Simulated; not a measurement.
# Tm2MgH6, r2SCAN +U: a self-consistent calculation at fixed positions

Program: an electronic-structure code (development build), plane waves with its own PAW datasets. The cell is a known structure type with other elements put in, at an estimated volume. It was generated, and needn't be a real material.

## Input

Lengths are in Å, energies in eV and positions fractional. Keys for the starting density, mixing and convergence are left out.

```yaml
crystal:
  lattice:
    - [5.2285265, 0.0, 0.0]
    - [-2.61426375, 4.52804026, 0.0]
    - [0.0, 0.0, 3.89358354]
  atoms:
    - { symbol: Tm, position: [0.3333, 0.6667, 0.2641], spin: 2.0 }
    - { symbol: Tm, position: [0.6667, 0.3333, 0.7359], spin: -2.0 }
    - { symbol: Mg, position: [0.0, 0.0, 0.0] }
    - { symbol: H, position: [0.8221, 0.1779, 0.243] }
    - { symbol: H, position: [0.8221, 0.6442, 0.243] }
    - { symbol: H, position: [0.3558, 0.1779, 0.243] }
    - { symbol: H, position: [0.1779, 0.8221, 0.757] }
    - { symbol: H, position: [0.6442, 0.8221, 0.757] }
    - { symbol: H, position: [0.1779, 0.3558, 0.757] }
kpoints:
  mp_grid: { grid: [4, 4, 5], shift: [0.0, 0.0, 0.0] }
magnetization:
  spin_polarized: true
scf:
  occupations: { method: fermi_dirac }
hamiltonian:
  pseudopotentials: { kind: paw }
  xc: r2scan
  hubbard: { projectors: atomic, sites: [{ species: Tm, l: f, u_eff: 5.74 }] }
basis:
  ecutwfc: 500
```

## Result

- Free energy: -27871.2316 eV per cell, -3096.8035 eV per atom (its zero depends on the PAW datasets)
- Energy extrapolated to zero smearing: -27871.2313 eV per cell
- Valence electrons: 62
- k-points at the start of the run: 42 (the crystal's symmetry wasn't imposed)
- Spin: collinear
- Total spin moment of the cell: about 0.0 μB

Electrons near each atom are the smooth valence density's integral over a sphere (radii in Å: Tm 1.40, Mg 1.40, H 0.66). The spheres may overlap, only waves up to 11 Å⁻¹ are summed, and the values aren't ionic charges. The spin moments are the program's own, from other spheres that don't overlap.

| Atom | Electrons | Spin moment, μB |
|---|---|---|
| Tm 1 | 20.96 | 1.02 |
| Tm 2 | 20.96 | -1.02 |
| Mg 3 | 9.38 | 0.00 |
| H 4 | 0.69 | 0.00 |
| H 5 | 0.69 | 0.00 |
| H 6 | 0.69 | 0.00 |
| H 7 | 0.69 | 0.00 |
| H 8 | 0.69 | 0.00 |
| H 9 | 0.69 | 0.00 |

Long-wave Fourier components of the smooth valence density, as its integral over the cell times exp(-iG·r), in electrons:

| h k l | d, Å | Re | Im |
|---|---|---|---|
| 0 1 0 | 4.528 | -10.2 | 0.00 |
| 1 -1 0 | 4.528 | -10.3 | 0.00 |
| 1 0 0 | 4.528 | -10.2 | 0.00 |
| 0 0 1 | 3.894 | 4.98 | 0.00 |
| 0 1 1 | 2.952 | 34.1 | 0.00 |
| 0 1 -1 | 2.952 | -17.2 | 0.00 |
| 1 -1 1 | 2.952 | 34.1 | 0.00 |
| 1 -1 -1 | 2.952 | -17.2 | 0.00 |
| 1 0 1 | 2.952 | -17.2 | 0.00 |
| 1 0 -1 | 2.952 | 34.1 | 0.00 |
| 1 -2 0 | 2.614 | 34.6 | 0.00 |
| 1 1 0 | 2.614 | 34.6 | 0.00 |
| 2 -1 0 | 2.614 | 34.6 | 0.00 |
| 0 2 0 | 2.264 | -8.82 | 0.00 |

This state isn't known to be the ground state. An open f shell has many self-consistent states, and a run often ends in a higher one.
